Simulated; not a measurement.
# Os2Ga4, a composed functional: a self-consistent calculation at fixed positions

Program: an electronic-structure code (development build), plane waves with its own PAW datasets. The cell is a slab in vacuum. It was generated, and needn't be a real material.

## Input

Lengths are in Å, energies in eV and positions fractional. Keys for the starting density, mixing and convergence are left out.

```yaml
crystal:
  lattice:
    - [6.032802, 0.0, 0.0]
    - [-0.096799, 4.64864, 0.0]
    - [0.0, 0.0, 18.96028698]
  atoms:
    - { symbol: Os, position: [0.234581, 0.193457, 0.49385038] }
    - { symbol: Os, position: [0.746307, 0.036211, 0.49961604] }
    - { symbol: Ga, position: [0.067527, 0.721887, 0.44830545] }
    - { symbol: Ga, position: [0.450227, 0.789217, 0.53378657] }
    - { symbol: Ga, position: [0.899231, 0.513169, 0.55169455] }
    - { symbol: Ga, position: [0.58027, 0.581273, 0.45087405] }
kpoints:
  mp_grid: { grid: [3, 4, 1], shift: [0.5, 0.0, 0.0] }
magnetization:
  spin_polarized: false
scf:
  occupations: { method: fermi_dirac }
  lower_state_search: "off"
hamiltonian:
  pseudopotentials: { kind: paw }
  xc: { exchange: r2scan, correlation: pbe }
efield:
  axis: 3
  dipole_correction: true
  amplitude: -0.275
basis:
  ecutwfc: 500
```

## Result

- Free energy: -37940.8360 eV per cell, -6323.4727 eV per atom (its zero depends on the PAW datasets)
- Energy extrapolated to zero smearing: -37940.7534 eV per cell
- Valence electrons: 84
- k-points at the start of the run: 7
- Spin: not polarised

Electrons near each atom are the smooth valence density's integral over a sphere (radii in Å: Os 1.40, Ga 1.40). The spheres may overlap, only waves up to 11 Å⁻¹ are summed, and the values aren't ionic charges.

| Atom | Electrons |
|---|---|
| Os 1 | 14.57 |
| Os 2 | 14.83 |
| Ga 3 | 12.05 |
| Ga 4 | 12.85 |
| Ga 5 | 12.00 |
| Ga 6 | 12.35 |

Long-wave Fourier components of the smooth valence density, as its integral over the cell times exp(-iG·r), in electrons:

| h k l | d, Å | Re | Im |
|---|---|---|---|
| 0 0 1 | 18.960 | -80.6 | -1.79 |
| 0 0 2 | 9.480 | 71.3 | 3.22 |
| 0 0 3 | 6.320 | -57.6 | -4.05 |
| 1 0 0 | 6.032 | -0.29 | 4.17 |
| 1 0 1 | 5.748 | -1.15 | -3.55 |
| 1 0 -1 | 5.748 | 2.35 | -4.16 |
| 1 0 2 | 5.089 | 1.74 | 2.52 |
| 1 0 -2 | 5.089 | -4.64 | 3.43 |
| 0 0 4 | 4.740 | 41.9 | 4.15 |
| 0 1 0 | 4.649 | -2.78 | 12.8 |
| 0 1 1 | 4.515 | 3.87 | -11.3 |
| 0 1 -1 | 4.515 | -0.15 | -12.1 |
| 1 0 3 | 4.363 | -1.50 | -1.36 |
| 1 0 -3 | 4.363 | 6.73 | -2.04 |

This state isn't known to be the ground state.
